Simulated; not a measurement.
# B3BiO6, PBEsol: a self-consistent calculation at fixed positions

Program: an electronic-structure code (development build), plane waves with its own PAW datasets. The cell is strained, with displaced atoms. It was generated, and needn't be a real material.

## Input

Lengths are in Å, energies in eV and positions fractional. Keys for the starting density, mixing and convergence are left out.

```yaml
crystal:
  lattice:
    - [3.604576, 2.434882, -0.002193]
    - [3.592928, -2.418282, 0.007237]
    - [1.767948, 0.015926, -6.219637]
  atoms:
    - { symbol: B, position: [0.679067, 0.30827, 0.512067] }
    - { symbol: B, position: [0.287592, 0.252635, 0.308052] }
    - { symbol: B, position: [0.820826, 0.699528, 0.696631] }
    - { symbol: Bi, position: [0.008046, 0.017375, 0.010474] }
    - { symbol: O, position: [0.424096, 0.256216, 0.479529] }
    - { symbol: O, position: [0.670538, 0.615689, 0.574362] }
    - { symbol: O, position: [0.505327, 0.117968, 0.114399] }
    - { symbol: O, position: [0.858275, 0.52727, 0.88407] }
    - { symbol: O, position: [0.772344, 0.022943, 0.694478] }
    - { symbol: O, position: [0.007736, 0.213181, 0.290416] }
kpoints:
  mp_grid: { grid: [5, 5, 3], shift: [0.0, 0.5, 0.5] }
magnetization:
  spin_polarized: false
scf:
  occupations: { method: cold, width: 0.1906 }
  lower_state_search: "off"
hamiltonian:
  pseudopotentials: { kind: paw }
  xc: pbesol
basis:
  ecutwfc: 420
```

## Result

- Free energy: -16068.7404 eV per cell, -1606.8740 eV per atom (its zero depends on the PAW datasets)
- Energy extrapolated to zero smearing: -16068.7404 eV per cell
- Valence electrons: 60
- k-points at the start of the run: 38
- Spin: not polarised

Electrons near each atom are the smooth valence density's integral over a sphere (radii in Å: B 1.15, Bi 1.40, O 0.95). The spheres may overlap, only waves up to 11 Å⁻¹ are summed, and the values aren't ionic charges.

| Atom | Electrons |
|---|---|
| B 1 | 5.14 |
| B 2 | 5.16 |
| B 3 | 6.24 |
| Bi 4 | 12.90 |
| O 5 | 6.12 |
| O 6 | 6.04 |
| O 7 | 5.82 |
| O 8 | 5.97 |
| O 9 | 6.02 |
| O 10 | 5.95 |

Long-wave Fourier components of the smooth valence density, as the integral over the cell of the density times exp(-iG·r), in electrons:

| h k l | d, Å | Re | Im |
|---|---|---|---|
| 0 0 1 | 6.221 | 3.03 | 1.18 |
| 1 0 0 | 3.981 | 6.34 | 12.1 |
| 0 1 0 | 3.968 | 9.65 | -12.6 |
| 1 0 1 | 3.627 | 1.05 | -1.00 |
| 0 1 1 | 3.605 | -1.12 | -2.91 |
| 1 1 0 | 3.462 | -0.69 | -1.09 |
| 1 1 1 | 3.452 | 3.46 | -2.46 |
| 0 1 -1 | 3.135 | 19.7 | 6.30 |
| 1 0 -1 | 3.133 | 23.2 | -2.71 |
| 0 0 2 | 3.110 | 8.25 | -4.42 |
| 1 1 -1 | 2.726 | 5.74 | -1.27 |
| 1 1 2 | 2.710 | 10.4 | -0.76 |
| 1 0 2 | 2.667 | 1.48 | 5.84 |
| 0 1 2 | 2.653 | 2.96 | -7.65 |

This state isn't known to be the ground state.
